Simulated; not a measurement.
# K2Br2O6, r2SCAN0: a self-consistent calculation at fixed positions

Program: an electronic-structure code (development build), plane waves with its own PAW datasets. The cell is a known structure type with other elements put in, at an estimated volume. It was generated, and needn't be a real material.

## Input

Lengths are in Å, energies in eV and positions fractional. Keys for the starting density, mixing and convergence are left out.

```yaml
crystal:
  lattice:
    - [4.667621, 0.0, 0.0]
    - [0.0, 5.613243, 0.0]
    - [2.21337, 0.0, 6.666875]
  atoms:
    - { symbol: K, position: [0.6469, 0.25, 0.7086] }
    - { symbol: K, position: [0.3531, 0.75, 0.2914] }
    - { symbol: Br, position: [0.9465, 0.25, 0.1745] }
    - { symbol: Br, position: [0.0535, 0.75, 0.8255] }
    - { symbol: O, position: [0.2844, 0.25, 0.1165] }
    - { symbol: O, position: [0.7156, 0.75, 0.8835] }
    - { symbol: O, position: [0.8399, 0.4639, 0.3057] }
    - { symbol: O, position: [0.1601, 0.9639, 0.6943] }
    - { symbol: O, position: [0.1601, 0.5361, 0.6943] }
    - { symbol: O, position: [0.8399, 0.0361, 0.3057] }
kpoints:
  mp_grid: { grid: [3, 2, 2], shift: [0, 0, 0] }
magnetization:
  spin_polarized: false
scf:
  occupations: { method: cold, width: 0.0217 }
hamiltonian:
  pseudopotentials: { kind: paw }
  xc: r2scan0
basis:
  ecutwfc: 500
```

## Result

The hybrid ran on the mesh above. Its free energy and density were then corrected to a 4×3×3 mesh, by adding the change that an r2SCAN run showed between the two meshes.

- Free energy: -12065.5394 eV per cell, -1206.5539 eV per atom (its zero depends on the PAW datasets)
- Valence electrons: 68
- k-points at the start of the run: 8
- Spin: not polarised

Electrons near each atom are the smooth valence density's integral over a sphere (radii in Å: K 1.40, Br 1.40, O 0.95). The spheres may overlap, only waves up to 11 Å⁻¹ are summed, and the values aren't ionic charges.

| Atom | Electrons |
|---|---|
| K 1 | 7.82 |
| K 2 | 7.82 |
| Br 3 | 10.59 |
| Br 4 | 10.59 |
| O 5 | 6.03 |
| O 6 | 6.03 |
| O 7 | 6.03 |
| O 8 | 6.03 |
| O 9 | 6.03 |
| O 10 | 6.03 |

Long-wave Fourier components of the smooth valence density, as the integral over the cell of the density times exp(-iG·r), in electrons:

| h k l | d, Å | Re | Im |
|---|---|---|---|
| 0 0 1 | 6.667 | 1.72 | 0.00 |
| 1 0 0 | 4.430 | 8.98 | 0.00 |
| 1 0 1 | 4.380 | 2.30 | 0.00 |
| 0 1 1 | 4.294 | -6.09 | 0.00 |
| 0 1 -1 | 4.294 | 6.09 | 0.00 |
| 1 1 0 | 3.477 | 5.35 | 0.00 |
| 1 -1 0 | 3.477 | -5.35 | 0.00 |
| 1 1 1 | 3.453 | -22.2 | 0.00 |
| 1 -1 1 | 3.453 | 22.2 | 0.00 |
| 0 0 2 | 3.333 | -26.5 | 0.00 |
| 1 0 -1 | 3.248 | -3.09 | 0.00 |
| 1 0 2 | 3.190 | -18.7 | 0.00 |
| 0 1 2 | 2.866 | -14.7 | 0.00 |
| 0 1 -2 | 2.866 | 14.7 | 0.00 |

This state isn't known to be the ground state.
